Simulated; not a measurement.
# Ge2Rb4Pd7, BLYP: a self-consistent calculation at fixed positions

Program: an electronic-structure code (development build), plane waves with its own PAW datasets. The cell is a known structure type with other elements put in, at an estimated volume. It was generated, and needn't be a real material.

## Input

Lengths are in Å, energies in eV and positions fractional. Keys for the starting density, mixing and convergence are left out.

```yaml
crystal:
  lattice:
    - [6.522129, 0.0, 0.0]
    - [-3.261064, 5.64833, 0.0]
    - [-3.261064, 1.882777, 9.299064]
  atoms:
    - { symbol: Ge, position: [0.4507, 0.5493, 0.3521] }
    - { symbol: Ge, position: [0.5493, 0.4507, 0.6479] }
    - { symbol: Rb, position: [0.8122, 0.1878, 0.4366] }
    - { symbol: Rb, position: [0.1878, 0.8122, 0.5634] }
    - { symbol: Pd, position: [0.0, 0.0, 0.0] }
    - { symbol: Pd, position: [0.7867, 0.2133, 0.7688] }
    - { symbol: Pd, position: [0.7867, 0.8046, 0.7688] }
    - { symbol: Pd, position: [0.1954, 0.2133, 0.7688] }
    - { symbol: Pd, position: [0.2133, 0.7867, 0.2312] }
    - { symbol: Pd, position: [0.8046, 0.7867, 0.2312] }
    - { symbol: Pd, position: [0.2133, 0.1954, 0.2312] }
    - { symbol: Rb, position: [0.6848, 0.3152, 0.0544] }
    - { symbol: Rb, position: [0.3152, 0.6848, 0.9456] }
kpoints:
  mp_grid: { grid: [3, 3, 2], shift: [0.5, 0.5, 0.0] }
magnetization:
  spin_polarized: false
scf:
  occupations: { method: gaussian, width: 0.0198 }
  lower_state_search: "off"
hamiltonian:
  pseudopotentials: { kind: paw }
  xc: blyp
basis:
  ecutwfc: 420
```

## Result

- Free energy: -70644.9603 eV per cell, -5434.2277 eV per atom (its zero depends on the PAW datasets)
- Energy extrapolated to zero smearing: -70644.9585 eV per cell
- Valence electrons: 190
- k-points at the start of the run: 8
- Spin: not polarised

Electrons near each atom are the smooth valence density's integral over a sphere (radii in Å: Ge 1.40, Rb 1.40, Pd 1.40). The spheres may overlap, only waves up to 11 Å⁻¹ are summed, and the values aren't ionic charges.

| Atom | Electrons |
|---|---|
| Ge 1 | 12.92 |
| Ge 2 | 12.92 |
| Rb 3 | 7.48 |
| Rb 4 | 7.48 |
| Pd 5 | 17.35 |
| Pd 6 | 17.29 |
| Pd 7 | 17.28 |
| Pd 8 | 17.28 |
| Pd 9 | 17.29 |
| Pd 10 | 17.28 |
| Pd 11 | 17.28 |
| Rb 12 | 7.46 |
| Rb 13 | 7.46 |

Long-wave Fourier components of the smooth valence density, as its integral over the cell times exp(-iG·r), in electrons:

| h k l | d, Å | Re | Im |
|---|---|---|---|
| 0 0 1 | 9.299 | 13.7 | 0.00 |
| 0 1 0 | 5.536 | 17.1 | 0.00 |
| 1 0 0 | 5.536 | 17.1 | 0.00 |
| 1 -1 -1 | 5.536 | 17.0 | 0.00 |
| 0 1 1 | 5.235 | 50.6 | 0.00 |
| 1 0 -1 | 5.235 | 50.6 | 0.00 |
| 1 -1 0 | 5.235 | 50.5 | 0.00 |
| 0 0 2 | 4.649 | -60.5 | 0.00 |
| 1 0 1 | 4.389 | -5.11 | 0.00 |
| 0 1 -1 | 4.389 | -5.11 | 0.00 |
| 1 -1 -2 | 4.389 | -5.06 | 0.00 |
| 0 1 2 | 3.969 | -1.10 | 0.00 |
| 1 0 -2 | 3.969 | -1.10 | 0.00 |
| 1 -1 1 | 3.969 | -1.09 | 0.00 |

This state isn't known to be the ground state.
